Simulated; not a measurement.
# BaDy2CoFO4, a composed functional: a self-consistent calculation at fixed positions

Program: an electronic-structure code (development build), plane waves with its own PAW datasets. The cell is a crystal's, with a point defect. It was generated, and needn't be a real material.

## Input

Lengths are in Å, energies in eV and positions fractional. Keys for the starting density, mixing and convergence are left out.

```yaml
crystal:
  lattice:
    - [-0.128666, 5.85909, -0.063111]
    - [3.723137, -0.083329, 0.059278]
    - [1.706352, 2.950545, -5.900377]
  atoms:
    - { symbol: Ba, position: [0.009159, 0.007527, 0.979703] }
    - { symbol: Dy, position: [0.702412, 0.191406, 0.5888] }
    - { symbol: Dy, position: [0.304104, 0.818145, 0.40839] }
    - { symbol: Co, position: [0.488885, 0.502687, 0.003897] }
    - { symbol: F, position: [0.50328, 0.99576, 0.997444] }
    - { symbol: O, position: [0.119257, 0.359895, 0.301969] }
    - { symbol: O, position: [0.606767, 0.349854, 0.295391] }
    - { symbol: O, position: [0.886785, 0.660991, 0.709872] }
    - { symbol: O, position: [0.396849, 0.643342, 0.686194] }
kpoints:
  mp_grid: { grid: [4, 5, 3], shift: [0.5, 0.5, 0.5] }
magnetization:
  spin_polarized: false
scf:
  occupations: { method: gaussian, width: 0.0303 }
  lower_state_search: standard
hamiltonian:
  pseudopotentials: { kind: paw }
  xc: { exchange: r2scan, correlation: pbesol }
basis:
  ecutwfc: 500
```

## Result

- Free energy: -35462.2989 eV per cell, -3940.2554 eV per atom (its zero depends on the PAW datasets)
- Energy extrapolated to zero smearing: -35462.2855 eV per cell
- Valence electrons: 98
- k-points at the start of the run: 30
- Spin: not polarised

Electrons near each atom are the smooth valence density's integral over a sphere (radii in Å: Ba 1.40, Dy 1.40, Co 1.39, F 0.96, O 0.95). The spheres may overlap, only waves up to 11 Å⁻¹ are summed, and the values aren't ionic charges.

| Atom | Electrons |
|---|---|
| Ba 1 | 7.35 |
| Dy 2 | 17.90 |
| Dy 3 | 17.96 |
| Co 4 | 16.99 |
| F 5 | 6.88 |
| O 6 | 5.69 |
| O 7 | 5.69 |
| O 8 | 5.68 |
| O 9 | 5.71 |

Long-wave Fourier components of the smooth valence density, as its integral over the cell times exp(-iG·r), in electrons:

| h k l | d, Å | Re | Im |
|---|---|---|---|
| 0 0 1 | 5.895 | -6.96 | 0.27 |
| 1 0 1 | 5.286 | -23.2 | 0.90 |
| 1 0 0 | 5.201 | -25.9 | -1.14 |
| 0 1 0 | 3.578 | -4.40 | 0.10 |
| 0 1 1 | 3.516 | -10.2 | 1.26 |
| 1 0 2 | 3.294 | 4.38 | 0.83 |
| 1 0 -1 | 3.233 | 6.92 | -2.07 |
| 1 -1 0 | 3.203 | -14.4 | 1.16 |
| 1 1 1 | 3.079 | -14.8 | 1.25 |
| 0 0 2 | 2.948 | 17.1 | 0.34 |
| 2 0 1 | 2.927 | 27.8 | 0.91 |
| 1 -1 1 | 2.860 | 29.5 | 1.54 |
| 1 -1 -1 | 2.771 | 30.6 | -0.17 |
| 1 1 0 | 2.745 | 27.5 | 0.22 |

This state isn't known to be the ground state.
